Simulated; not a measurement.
# Mg2Te2, ωPBEh: a self-consistent calculation at fixed positions

Program: an electronic-structure code (development build), plane waves with its own PAW datasets. The cell is strained, with displaced atoms. It was generated, and needn't be a real material.

## Input

Lengths are in Å, energies in eV and positions fractional. Keys for the starting density, mixing and convergence are left out.

```yaml
crystal:
  lattice:
    - [2.258537, 3.904212, 0.008628]
    - [-2.303408, 3.930119, -0.026495]
    - [0.056958, -0.016729, 7.333525]
  atoms:
    - { symbol: Mg, position: [0.309385, 0.35466, 0.000463] }
    - { symbol: Mg, position: [0.637991, 0.693541, 0.491008] }
    - { symbol: Te, position: [0.368075, 0.258796, 0.384667] }
    - { symbol: Te, position: [0.704683, 0.64892, 0.900343] }
kpoints:
  mp_grid: { grid: [3, 3, 2], shift: [0, 0, 0] }
magnetization:
  spin_polarized: false
scf:
  occupations: { method: fermi_dirac }
hamiltonian:
  pseudopotentials: { kind: paw }
  xc: wpbeh
basis:
  ecutwfc: 420
```

## Result

The hybrid ran on the mesh above. Its free energy and density were then corrected to a 5×5×3 mesh, by adding the change that a PBE run showed between the two meshes.

- Free energy: -17814.2051 eV per cell, -4453.5513 eV per atom (its zero depends on the PAW datasets)
- Valence electrons: 52
- k-points at the start of the run: 10
- Spin: not polarised

Electrons near each atom are the smooth valence density's integral over a sphere (radii in Å: Mg 1.40, Te 1.40). The spheres may overlap, only waves up to 11 Å⁻¹ are summed, and the values aren't ionic charges.

| Atom | Electrons |
|---|---|
| Mg 1 | 8.98 |
| Mg 2 | 8.98 |
| Te 3 | 14.31 |
| Te 4 | 14.28 |

Long-wave Fourier components of the smooth valence density, as its integral over the cell times exp(-iG·r), in electrons:

| h k l | d, Å | Re | Im |
|---|---|---|---|
| 0 0 1 | 7.333 | 0.92 | -1.65 |
| 0 1 0 | 3.961 | -15.0 | -1.16 |
| 1 0 0 | 3.922 | -18.9 | 1.28 |
| 1 1 0 | 3.917 | -22.9 | -1.02 |
| 0 0 2 | 3.666 | 20.0 | 22.3 |
| 0 1 -1 | 3.508 | 5.04 | 5.25 |
| 1 0 1 | 3.475 | -5.79 | 4.82 |
| 0 1 1 | 3.463 | -18.3 | -1.20 |
| 1 1 -1 | 3.461 | -9.46 | -0.99 |
| 1 1 1 | 3.449 | 9.75 | 1.76 |
| 1 0 -1 | 3.443 | 15.9 | -1.85 |
| 0 1 -2 | 2.712 | -9.27 | 7.57 |
| 1 0 2 | 2.693 | -10.4 | -7.81 |
| 1 1 -2 | 2.683 | -10.2 | 9.65 |

This state isn't known to be the ground state.
